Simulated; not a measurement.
# TmIn, PBE: a self-consistent calculation at fixed positions

Program: an electronic-structure code (development build), plane waves with its own PAW datasets. The cell matches entry 2310953 of the Crystallography Open Database, at 1.013 times its volume per atom.

## Input

Lengths are in Å, energies in eV and positions fractional. Keys for the starting density, mixing and convergence are left out.

```yaml
crystal:
  lattice:
    - [3.75515, 0.0, 0.0]
    - [0.0, 3.75515, 0.0]
    - [0.0, 0.0, 3.75515]
  atoms:
    - { symbol: Tm, position: [0.5, 0.5, 0.5] }
    - { symbol: In, position: [0.0, 0.0, 0.0] }
kpoints:
  mp_grid: { grid: [5, 5, 5], shift: [0.5, 0.5, 0.5] }
magnetization:
  spin_polarized: false
scf:
  occupations: { method: fermi_dirac, width: 0.0197 }
  lower_state_search: "off"
hamiltonian:
  pseudopotentials: { kind: paw }
  xc: pbe
basis:
  ecutwfc: 420
```

## Result

- Free energy: -18510.0905 eV per cell, -9255.0452 eV per atom (its zero depends on the PAW datasets)
- Energy extrapolated to zero smearing: -18510.0723 eV per cell
- Valence electrons: 36
- k-points at the start of the run: 10
- Spin: not polarised

Electrons near each atom are the smooth valence density's integral over a sphere (radii in Å: Tm 1.40, In 1.40). The spheres may overlap, only waves up to 11 Å⁻¹ are summed, and the values aren't ionic charges.

| Atom | Electrons |
|---|---|
| Tm 1 | 20.90 |
| In 2 | 11.52 |

Long-wave Fourier components of the smooth valence density, as its integral over the cell times exp(-iG·r), in electrons:

| h k l | d, Å | Re | Im |
|---|---|---|---|
| 0 0 1 | 3.755 | -8.63 | 0.00 |
| 0 1 0 | 3.755 | -8.63 | 0.00 |
| 1 0 0 | 3.755 | -8.63 | 0.00 |
| 0 1 1 | 2.655 | 21.3 | 0.00 |
| 0 1 -1 | 2.655 | 21.3 | 0.00 |
| 1 0 1 | 2.655 | 21.3 | 0.00 |
| 1 0 -1 | 2.655 | 21.3 | 0.00 |
| 1 1 0 | 2.655 | 21.3 | 0.00 |
| 1 -1 0 | 2.655 | 21.3 | 0.00 |
| 1 1 1 | 2.168 | -7.43 | 0.00 |
| 1 1 -1 | 2.168 | -7.43 | 0.00 |
| 1 -1 1 | 2.168 | -7.43 | 0.00 |
| 1 -1 -1 | 2.168 | -7.43 | 0.00 |
| 0 0 2 | 1.878 | 15.3 | 0.00 |

This state isn't known to be the ground state.
